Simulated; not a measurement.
# NaBeH3, r2SCAN: a self-consistent calculation at fixed positions

Program: an electronic-structure code (development build), plane waves with its own PAW datasets. The cell is strained, with displaced atoms. It was generated, and needn't be a real material.

## Input

Lengths are in Å, energies in eV and positions fractional. Keys for the starting density, mixing and convergence are left out.

```yaml
crystal:
  lattice:
    - [3.346129, -0.021374, -0.003728]
    - [-0.021374, 3.215447, -0.00183]
    - [-0.003728, -0.00183, 3.352239]
  atoms:
    - { symbol: Na, position: [0.531424, 0.53367, 0.501735] }
    - { symbol: Be, position: [0.992333, 0.997525, 0.012705] }
    - { symbol: H, position: [0.013452, 0.977502, 0.484689] }
    - { symbol: H, position: [0.48171, 0.011585, 0.999383] }
    - { symbol: H, position: [0.031479, 0.482975, 0.978819] }
kpoints:
  mp_grid: { grid: [5, 6, 5], shift: [0.5, 0.0, 0.0] }
magnetization:
  spin_polarized: false
scf:
  occupations: { method: fermi_dirac }
  lower_state_search: "off"
hamiltonian:
  pseudopotentials: { kind: paw }
  xc: r2scan
basis:
  ecutwfc: 500
```

## Result

- Free energy: -1630.2478 eV per cell, -326.0496 eV per atom (its zero depends on the PAW datasets)
- Energy extrapolated to zero smearing: -1630.2478 eV per cell
- Valence electrons: 14
- k-points at the start of the run: 76
- Spin: not polarised

Electrons near each atom are the smooth valence density's integral over a sphere (radii in Å: Na 1.40, Be 1.31, H 0.66). The spheres may overlap, only waves up to 11 Å⁻¹ are summed, and the values aren't ionic charges.

| Atom | Electrons |
|---|---|
| Na 1 | 8.46 |
| Be 2 | 2.14 |
| H 3 | 0.72 |
| H 4 | 0.71 |
| H 5 | 0.73 |

Long-wave Fourier components of the smooth valence density, as its integral over the cell times exp(-iG·r), in electrons:

| h k l | d, Å | Re | Im |
|---|---|---|---|
| 0 0 1 | 3.352 | -5.47 | 0.03 |
| 1 0 0 | 3.346 | -5.33 | 1.09 |
| 0 1 0 | 3.215 | -5.29 | 1.42 |
| 1 0 -1 | 2.371 | 5.38 | -1.21 |
| 1 0 1 | 2.365 | 5.37 | -1.39 |
| 1 -1 0 | 2.334 | 5.46 | 0.04 |
| 0 1 -1 | 2.322 | 5.30 | -1.20 |
| 0 1 1 | 2.319 | 5.31 | -1.68 |
| 1 1 0 | 2.303 | 4.91 | -2.27 |
| 1 -1 -1 | 1.916 | -6.50 | 0.16 |
| 1 -1 1 | 1.915 | -6.55 | 0.01 |
| 1 1 -1 | 1.901 | -6.11 | 2.09 |
| 1 1 1 | 1.896 | -6.05 | 1.93 |
| 0 0 2 | 1.676 | 5.60 | 0.09 |

This state isn't known to be the ground state.
